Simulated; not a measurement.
# F12Cd2Ti2, PBE: a self-consistent calculation at fixed positions

Program: an electronic-structure code (development build), plane waves with its own PAW datasets. The cell is a slab in vacuum. It was generated, and needn't be a real material.

## Input

Lengths are in Å, energies in eV and positions fractional. Keys for the starting density, mixing and convergence are left out.

```yaml
crystal:
  lattice:
    - [5.399166, 0.0, 0.0]
    - [2.707341, 4.99963, 0.0]
    - [0.0, 0.0, 26.55716442]
  atoms:
    - { symbol: F, position: [0.762228, 0.09194, 0.42739679] }
    - { symbol: F, position: [0.442867, 0.792699, 0.59633013] }
    - { symbol: F, position: [0.129203, 0.164001, 0.3731216] }
    - { symbol: F, position: [0.802756, 0.890724, 0.52729763] }
    - { symbol: F, position: [0.286811, 0.904699, 0.48766929] }
    - { symbol: F, position: [0.951121, 0.631079, 0.65438848] }
    - { symbol: F, position: [0.759379, 0.571019, 0.46545363] }
    - { symbol: F, position: [0.41963, 0.269659, 0.63363699] }
    - { symbol: F, position: [0.758658, 0.723595, 0.34561152] }
    - { symbol: F, position: [0.405447, 0.464914, 0.51809707] }
    - { symbol: F, position: [0.252687, 0.70804, 0.39225012] }
    - { symbol: F, position: [0.877302, 0.382639, 0.56074603] }
    - { symbol: Cd, position: [0.971939, 0.926867, 0.35471983] }
    - { symbol: Cd, position: [0.603714, 0.661422, 0.52291638] }
    - { symbol: Ti, position: [0.302511, 0.312066, 0.44080351] }
    - { symbol: Ti, position: [0.939795, 0.010263, 0.60663276] }
kpoints:
  mp_grid: { grid: [4, 4, 1], shift: [0.5, 0.5, 0.0] }
magnetization:
  spin_polarized: false
scf:
  occupations: { method: fermi_dirac }
hamiltonian:
  pseudopotentials: { kind: paw }
  xc: pbe
basis:
  ecutwfc: 420
efield:
  axis: 3
  dipole_correction: true
```

## Result

- Free energy: -31196.6690 eV per cell, -1949.7918 eV per atom (its zero depends on the PAW datasets)
- Energy extrapolated to zero smearing: -31196.4845 eV per cell
- Valence electrons: 148
- k-points at the start of the run: 8
- Spin: not polarised

Electrons near each atom are the smooth valence density's integral over a sphere (radii in Å: F 0.96, Cd 1.40, Ti 1.40). The spheres may overlap, only waves up to 11 Å⁻¹ are summed, and the values aren't ionic charges.

| Atom | Electrons |
|---|---|
| F 1 | 6.61 |
| F 2 | 6.60 |
| F 3 | 6.67 |
| F 4 | 6.63 |
| F 5 | 6.70 |
| F 6 | 6.48 |
| F 7 | 6.84 |
| F 8 | 6.48 |
| F 9 | 6.65 |
| F 10 | 6.70 |
| F 11 | 6.81 |
| F 12 | 6.71 |
| Cd 13 | 19.54 |
| Cd 14 | 20.55 |
| Ti 15 | 9.98 |
| Ti 16 | 9.91 |

Long-wave Fourier components of the smooth valence density, as the integral over the cell of the density times exp(-iG·r), in electrons:

| h k l | d, Å | Re | Im |
|---|---|---|---|
| 0 0 1 | 26.557 | -121 | -10.5 |
| 0 0 2 | 13.279 | 58.4 | 11.1 |
| 0 0 3 | 8.852 | 0.05 | -0.24 |
| 0 0 4 | 6.639 | -22.7 | -13.7 |
| 0 0 5 | 5.311 | 7.78 | 20.3 |
| 0 1 0 | 5.000 | 7.65 | 25.7 |
| 0 1 1 | 4.913 | 2.28 | -33.3 |
| 0 1 -1 | 4.913 | -5.96 | -7.08 |
| 1 1 0 | 4.754 | 8.82 | -2.59 |
| 1 0 0 | 4.748 | 8.29 | 13.3 |
| 1 1 1 | 4.679 | -2.91 | 0.04 |
| 1 1 -1 | 4.679 | -11.5 | 15.3 |
| 0 1 2 | 4.679 | -13.3 | 24.1 |
| 0 1 -2 | 4.679 | -10.1 | -6.55 |

This state isn't known to be the ground state.
